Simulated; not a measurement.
# Cs2Pd8Ag2, r2SCAN: a self-consistent calculation at fixed positions

Program: an electronic-structure code (development build), plane waves with its own PAW datasets. The cell is a known structure type with other elements put in, then strained and with its atoms displaced. It was generated, and needn't be a real material.

## Input

Lengths are in Å, energies in eV and positions fractional. Keys for the starting density, mixing and convergence are left out.

```yaml
crystal:
  lattice:
    - [3.839686, 0.016851, 0.016017]
    - [1.888658, -7.072372, -0.009646]
    - [-0.041057, -0.024455, -9.876938]
  atoms:
    - { symbol: Cs, position: [0.747625, 0.517782, 0.75487] }
    - { symbol: Cs, position: [0.246646, 0.483073, 0.24532] }
    - { symbol: Pd, position: [0.994641, 0.999162, 0.991284] }
    - { symbol: Pd, position: [0.005404, 0.993958, 0.496502] }
    - { symbol: Ag, position: [0.464363, 0.084369, 0.745981] }
    - { symbol: Ag, position: [0.554679, 0.912149, 0.252119] }
    - { symbol: Pd, position: [0.038811, 0.884793, 0.749626] }
    - { symbol: Pd, position: [0.950032, 0.114902, 0.249462] }
    - { symbol: Pd, position: [0.379509, 0.239506, 0.964091] }
    - { symbol: Pd, position: [0.607578, 0.759453, 0.4698] }
    - { symbol: Pd, position: [0.62823, 0.762956, 0.042636] }
    - { symbol: Pd, position: [0.374353, 0.238942, 0.53184] }
kpoints:
  mp_grid: { grid: [5, 3, 2], shift: [0.0, 0.5, 0.0] }
magnetization:
  spin_polarized: false
scf:
  occupations: { method: fermi_dirac }
  lower_state_search: "off"
hamiltonian:
  pseudopotentials: { kind: paw }
  xc: r2scan
basis:
  ecutwfc: 500
```

## Result

- Free energy: -82457.7594 eV per cell, -6871.4800 eV per atom (its zero depends on the PAW datasets)
- Energy extrapolated to zero smearing: -82457.6271 eV per cell
- Valence electrons: 200
- k-points at the start of the run: 16
- Spin: not polarised

Electrons near each atom are the smooth valence density's integral over a sphere (radii in Å: Cs 1.40, Pd 1.40, Ag 1.40). The spheres may overlap, only waves up to 11 Å⁻¹ are summed, and the values aren't ionic charges.

| Atom | Electrons |
|---|---|
| Cs 1 | 6.71 |
| Cs 2 | 6.71 |
| Pd 3 | 17.40 |
| Pd 4 | 17.40 |
| Ag 5 | 18.55 |
| Ag 6 | 18.57 |
| Pd 7 | 17.52 |
| Pd 8 | 17.46 |
| Pd 9 | 17.31 |
| Pd 10 | 17.33 |
| Pd 11 | 17.36 |
| Pd 12 | 17.30 |

Long-wave Fourier components of the smooth valence density, as its integral over the cell times exp(-iG·r), in electrons:

| h k l | d, Å | Re | Im |
|---|---|---|---|
| 0 0 1 | 9.877 | -0.63 | 0.03 |
| 0 1 0 | 7.080 | 78.5 | 1.09 |
| 0 1 1 | 5.768 | 8.17 | -0.08 |
| 0 1 -1 | 5.741 | -9.51 | -1.32 |
| 0 0 2 | 4.938 | 11.1 | 0.37 |
| 0 1 2 | 4.060 | -4.05 | 1.26 |
| 0 1 -2 | 4.041 | -7.89 | -1.64 |
| 1 0 0 | 3.714 | -13.9 | 1.89 |
| 1 1 0 | 3.697 | -17.1 | 2.26 |
| 0 2 0 | 3.540 | -1.82 | 1.52 |
| 1 0 -1 | 3.487 | -13.5 | 1.87 |
| 1 1 -1 | 3.470 | 17.9 | 1.49 |
| 1 0 1 | 3.466 | 16.6 | 2.74 |
| 1 1 1 | 3.455 | -18.6 | 2.89 |

This state isn't known to be the ground state.
